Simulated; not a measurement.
# Tl2Br2, a composed functional: a self-consistent calculation at fixed positions

Program: an electronic-structure code (development build), plane waves with its own PAW datasets. The cell is strained, with displaced atoms. It was generated, and needn't be a real material.

## Input

Lengths are in Å, energies in eV and positions fractional. Keys for the starting density, mixing and convergence are left out.

```yaml
crystal:
  lattice:
    - [7.984899, 0.154542, 0.110524]
    - [0.077271, 4.139259, -0.036066]
    - [0.055262, -0.036066, 3.841976]
  atoms:
    - { symbol: Tl, position: [0.959306, 0.99316, 0.942415] }
    - { symbol: Tl, position: [0.468301, 0.999216, 0.96294] }
    - { symbol: Br, position: [0.285222, 0.470832, 0.529594] }
    - { symbol: Br, position: [0.71418, 0.434102, 0.525465] }
kpoints:
  mp_grid: { grid: [2, 3, 3], shift: [0, 0, 0] }
magnetization:
  spin_polarized: false
scf:
  occupations: { method: gaussian, width: 0.0796 }
hamiltonian:
  pseudopotentials: { kind: paw }
  xc: { preset: r2scan0, exx: 0.24 }
basis:
  ecutwfc: 500
```

## Result

The hybrid ran on the mesh above. Its free energy and density were then corrected to a 3×4×5 mesh, by adding the change that an r2SCAN run showed between the two meshes.

- Free energy: -28500.2725 eV per cell, -7125.0681 eV per atom (its zero depends on the PAW datasets)
- Valence electrons: 40
- k-points at the start of the run: 10
- Spin: not polarised

Electrons near each atom are the smooth valence density's integral over a sphere (radii in Å: Tl 1.40, Br 1.40). The spheres may overlap, only waves up to 11 Å⁻¹ are summed, and the values aren't ionic charges.

| Atom | Electrons |
|---|---|
| Tl 1 | 11.10 |
| Tl 2 | 11.18 |
| Br 3 | 6.11 |
| Br 4 | 6.09 |

Long-wave Fourier components of the smooth valence density, as its integral over the cell times exp(-iG·r), in electrons:

| h k l | d, Å | Re | Im |
|---|---|---|---|
| 1 0 0 | 7.978 | -2.98 | 0.62 |
| 0 1 0 | 4.136 | 9.44 | -2.17 |
| 2 0 0 | 3.989 | 7.95 | 7.64 |
| 0 0 1 | 3.840 | 8.18 | 6.40 |
| 1 1 0 | 3.731 | 2.30 | 1.55 |
| 1 -1 0 | 3.616 | 0.68 | -0.07 |
| 1 0 1 | 3.500 | 0.91 | 0.99 |
| 1 0 -1 | 3.422 | 1.37 | -0.32 |
| 2 1 0 | 2.928 | 16.5 | 7.61 |
| 0 1 -1 | 2.841 | 17.2 | -1.11 |
| 2 -1 0 | 2.818 | 16.4 | 3.92 |
| 2 0 1 | 2.807 | 13.9 | 7.92 |
| 0 1 1 | 2.788 | 17.0 | 4.66 |
| 2 0 -1 | 2.728 | 16.6 | 2.70 |

This state isn't known to be the ground state.
